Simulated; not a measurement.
# BaRhO3, r2SCAN50: a self-consistent calculation at fixed positions

Program: an electronic-structure code (development build), plane waves with its own PAW datasets. The cell is a known structure type with other elements put in, at an estimated volume. It was generated, and needn't be a real material.

## Input

Lengths are in Å, energies in eV and positions fractional. Keys for the starting density, mixing and convergence are left out.

```yaml
crystal:
  lattice:
    - [4.10194, 0.0, 0.0]
    - [0.0, 4.10194, 0.0]
    - [0.0, 0.0, 4.10194]
  atoms:
    - { symbol: Ba, position: [0.5, 0.5, 0.5] }
    - { symbol: Rh, position: [0.0, 0.0, 0.0] }
    - { symbol: O, position: [0.0, 0.5, 0.0] }
    - { symbol: O, position: [0.5, 0.0, 0.0] }
    - { symbol: O, position: [0.0, 0.0, 0.5] }
kpoints:
  mp_grid: { grid: [3, 3, 3], shift: [0, 0, 0] }
magnetization:
  spin_polarized: false
scf:
  occupations: { method: fermi_dirac }
hamiltonian:
  pseudopotentials: { kind: paw }
  xc: r2scan50
basis:
  ecutwfc: 500
```

## Result

The hybrid ran on the mesh above. Its free energy and density were then corrected to a 5×5×5 mesh, by adding the change that an r2SCAN run showed between the two meshes.

- Free energy: -14079.5681 eV per cell, -2815.9136 eV per atom (its zero depends on the PAW datasets)
- Valence electrons: 45
- k-points at the start of the run: 4
- Spin: not polarised

Electrons near each atom are the smooth valence density's integral over a sphere (radii in Å: Ba 1.40, Rh 1.40, O 0.95). The spheres may overlap, only waves up to 11 Å⁻¹ are summed, and the values aren't ionic charges.

| Atom | Electrons |
|---|---|
| Ba 1 | 7.33 |
| Rh 2 | 16.26 |
| O 3 | 5.69 |
| O 4 | 5.69 |
| O 5 | 5.69 |

Long-wave Fourier components of the smooth valence density, as its integral over the cell times exp(-iG·r), in electrons:

| h k l | d, Å | Re | Im |
|---|---|---|---|
| 0 0 1 | 4.102 | 12.6 | 0.00 |
| 0 1 0 | 4.102 | 12.6 | 0.00 |
| 1 0 0 | 4.102 | 12.6 | 0.00 |
| 0 1 1 | 2.901 | 8.82 | 0.00 |
| 0 1 -1 | 2.901 | 8.82 | 0.00 |
| 1 0 1 | 2.901 | 8.82 | 0.00 |
| 1 0 -1 | 2.901 | 8.82 | 0.00 |
| 1 1 0 | 2.901 | 8.82 | 0.00 |
| 1 -1 0 | 2.901 | 8.82 | 0.00 |
| 1 1 1 | 2.368 | -4.78 | 0.00 |
| 1 1 -1 | 2.368 | -4.78 | 0.00 |
| 1 -1 1 | 2.368 | -4.78 | 0.00 |
| 1 -1 -1 | 2.368 | -4.78 | 0.00 |
| 0 0 2 | 2.051 | 17.2 | 0.00 |

This state isn't known to be the ground state.
